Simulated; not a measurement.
# Ni2S8Cr4, revPBE +U: a self-consistent calculation at fixed positions

Program: an electronic-structure code (development build), plane waves with its own PAW datasets. The cell is a crystal's, with a point defect. It was generated, and needn't be a real material. It carries a charge of -2 e.

## Input

Lengths are in Å, energies in eV and positions fractional. Keys for the starting density, mixing and convergence are left out.

```yaml
crystal:
  lattice:
    - [2.872022, 1.691439, 5.540738]
    - [5.903482, 0.016775, 0.018019]
    - [0.019317, 6.760539, -0.008346]
  atoms:
    - { symbol: Ni, position: [0.982324, 0.515376, 0.281664], spin: 2.0 }
    - { symbol: Ni, position: [0.98266, 0.508964, 0.732273], spin: 2.0 }
    - { symbol: S, position: [0.455756, 0.773034, 0.907398], spin: 0.0 }
    - { symbol: Cr, position: [0.49112, 0.754067, 0.379849], spin: 3.0 }
    - { symbol: Cr, position: [0.501639, 0.187586, 0.624887], spin: 3.0 }
    - { symbol: Cr, position: [0.4965, 0.242562, 0.122071], spin: 3.0 }
    - { symbol: S, position: [0.73467, 0.500964, 0.553212], spin: 0.0 }
    - { symbol: S, position: [0.743513, 0.475429, 0.040089], spin: 0.0 }
    - { symbol: S, position: [0.264548, 0.535961, 0.902214], spin: 0.0 }
    - { symbol: S, position: [0.263864, 0.526728, 0.429884], spin: 0.0 }
    - { symbol: S, position: [0.777119, 0.938962, 0.332003], spin: 0.0 }
    - { symbol: S, position: [0.750926, 0.93588, 0.802843], spin: 0.0 }
    - { symbol: Cr, position: [0.290744, 0.998445, 0.147698], spin: 3.0 }
    - { symbol: S, position: [0.247056, 0.067259, 0.671756], spin: 0.0 }
kpoints:
  mp_grid: { grid: [3, 4, 3], shift: [0.5, 0.5, 0.5] }
magnetization:
  spin_polarized: true
scf:
  occupations: { method: fermi_dirac }
hamiltonian:
  pseudopotentials: { kind: paw }
  xc: revpbe
  hubbard:
    projectors: all-electron-ortho-atomic
    sites: [{ species: Ni, l: d, u_eff: 4.05 }]
total_charge: -2
basis:
  ecutwfc: 420
```

## Result

- Free energy: -32420.2308 eV per cell, -2315.7308 eV per atom (its zero depends on the PAW datasets)
- Energy extrapolated to zero smearing: -32420.1461 eV per cell
- Valence electrons: 142
- k-points at the start of the run: 18
- Spin: collinear
- Total spin moment of the cell: about 3.8 μB

Electrons near each atom are the smooth valence density's integral over a sphere (radii in Å: Ni 1.38, S 1.32, Cr 1.40). The spheres may overlap, only waves up to 11 Å⁻¹ are summed, and the values aren't ionic charges. The spin moments are the program's own, from other spheres that don't overlap.

| Atom | Electrons | Spin moment, μB |
|---|---|---|
| Ni 1 | 18.05 | -0.60 |
| Ni 2 | 18.07 | -0.84 |
| S 3 | 6.23 | 0.09 |
| Cr 4 | 13.81 | 2.18 |
| Cr 5 | 14.05 | 2.01 |
| Cr 6 | 13.50 | 2.56 |
| S 7 | 5.71 | -0.06 |
| S 8 | 5.53 | -0.08 |
| S 9 | 5.53 | -0.06 |
| S 10 | 5.62 | -0.07 |
| S 11 | 5.56 | -0.06 |
| S 12 | 5.58 | -0.08 |
| Cr 13 | 14.20 | -1.74 |
| S 14 | 5.72 | -0.05 |

Long-wave Fourier components of the smooth valence density, as the integral over the cell of the density times exp(-iG·r), in electrons:

| h k l | d, Å | Re | Im |
|---|---|---|---|
| 0 0 1 | 6.470 | -6.04 | -9.75 |
| 1 0 0 | 5.534 | -12.2 | -5.60 |
| 0 1 0 | 5.235 | -19.5 | -1.29 |
| 1 1 0 | 5.182 | -40.4 | -1.93 |
| 1 0 1 | 4.979 | -7.42 | 1.21 |
| 1 1 1 | 4.362 | -3.54 | -2.43 |
| 0 1 -1 | 4.354 | 0.49 | -2.07 |
| 0 1 1 | 3.835 | 13.5 | -9.68 |
| 1 1 -1 | 3.788 | 16.7 | 1.94 |
| 1 0 -1 | 3.708 | 3.80 | -13.1 |
| 0 0 2 | 3.235 | -25.0 | -10.7 |
| 1 0 2 | 3.231 | -35.6 | 11.6 |
| 1 -1 0 | 3.146 | -32.9 | -18.5 |
| 1 -1 1 | 3.145 | 1.60 | -9.69 |

This state isn't known to be the ground state.
